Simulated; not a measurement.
# Dy3Tl3Ag3IS, PBE: a self-consistent calculation at fixed positions

Program: an electronic-structure code (development build), plane waves with its own PAW datasets. The cell is a stack of two films. It was generated, and needn't be a real material.

## Input

Lengths are in Å, energies in eV and positions fractional. Keys for the starting density, mixing and convergence are left out.

```yaml
crystal:
  lattice:
    - [4.610318, -0.011138, -0.036194]
    - [0.011138, -4.594034, 0.009331]
    - [-0.11202, -0.028878, 14.299591]
  atoms:
    - { symbol: Dy, position: [0.267309, 0.889681, 0.098158] }
    - { symbol: Dy, position: [0.765624, 0.414203, 0.292719] }
    - { symbol: Dy, position: [0.295478, 0.912463, 0.484141] }
    - { symbol: Tl, position: [0.763204, 0.419782, 0.110794] }
    - { symbol: Tl, position: [0.286838, 0.91165, 0.293861] }
    - { symbol: Tl, position: [0.756939, 0.406033, 0.490193] }
    - { symbol: Ag, position: [0.15307, 0.768159, 0.832606] }
    - { symbol: Ag, position: [0.651029, 0.184486, 0.876973] }
    - { symbol: Ag, position: [0.044103, 0.291714, 0.682615] }
    - { symbol: I, position: [0.643271, 0.796094, 0.68089] }
    - { symbol: S, position: [0.176917, 0.305357, 0.885478] }
kpoints:
  mp_grid: { grid: [4, 4, 2], shift: [0.0, 0.0, 0.5] }
magnetization:
  spin_polarized: false
scf:
  occupations: { method: fermi_dirac }
  lower_state_search: "off"
hamiltonian:
  pseudopotentials: { kind: paw }
  xc: pbe
total_charge: 1
basis:
  ecutwfc: 420
```

## Result

- Free energy: -97334.9731 eV per cell, -8848.6339 eV per atom (its zero depends on the PAW datasets)
- Energy extrapolated to zero smearing: -97333.7535 eV per cell
- Valence electrons: 178
- k-points at the start of the run: 16
- Spin: not polarised

Electrons near each atom are the smooth valence density's integral over a sphere (radii in Å: Dy 1.40, Tl 1.40, Ag 1.40, I 1.40, S 1.32). The spheres may overlap, only waves up to 11 Å⁻¹ are summed, and the values aren't ionic charges.

| Atom | Electrons |
|---|---|
| Dy 1 | 17.82 |
| Dy 2 | 17.96 |
| Dy 3 | 17.87 |
| Tl 4 | 11.41 |
| Tl 5 | 11.47 |
| Tl 6 | 11.37 |
| Ag 7 | 18.09 |
| Ag 8 | 18.09 |
| Ag 9 | 17.89 |
| I 10 | 15.04 |
| S 11 | 5.51 |

Long-wave Fourier components of the smooth valence density, as its integral over the cell times exp(-iG·r), in electrons:

| h k l | d, Å | Re | Im |
|---|---|---|---|
| 0 0 1 | 14.298 | -2.70 | 12.0 |
| 0 0 2 | 7.149 | -17.6 | 4.92 |
| 0 0 3 | 4.766 | -16.6 | -6.00 |
| 1 0 0 | 4.610 | 2.92 | -3.13 |
| 0 1 0 | 4.594 | 10.1 | 0.01 |
| 1 0 -1 | 4.408 | -1.61 | -14.5 |
| 0 1 1 | 4.379 | 5.58 | 5.34 |
| 0 1 -1 | 4.369 | 1.86 | -9.29 |
| 1 0 1 | 4.367 | 1.55 | 6.22 |
| 1 0 -2 | 3.902 | -11.7 | -6.61 |
| 0 1 2 | 3.872 | 19.3 | 3.39 |
| 0 1 -2 | 3.858 | 3.73 | -0.72 |
| 1 0 2 | 3.847 | -13.0 | -16.3 |
| 0 0 4 | 3.575 | -15.3 | -8.90 |

This state isn't known to be the ground state.
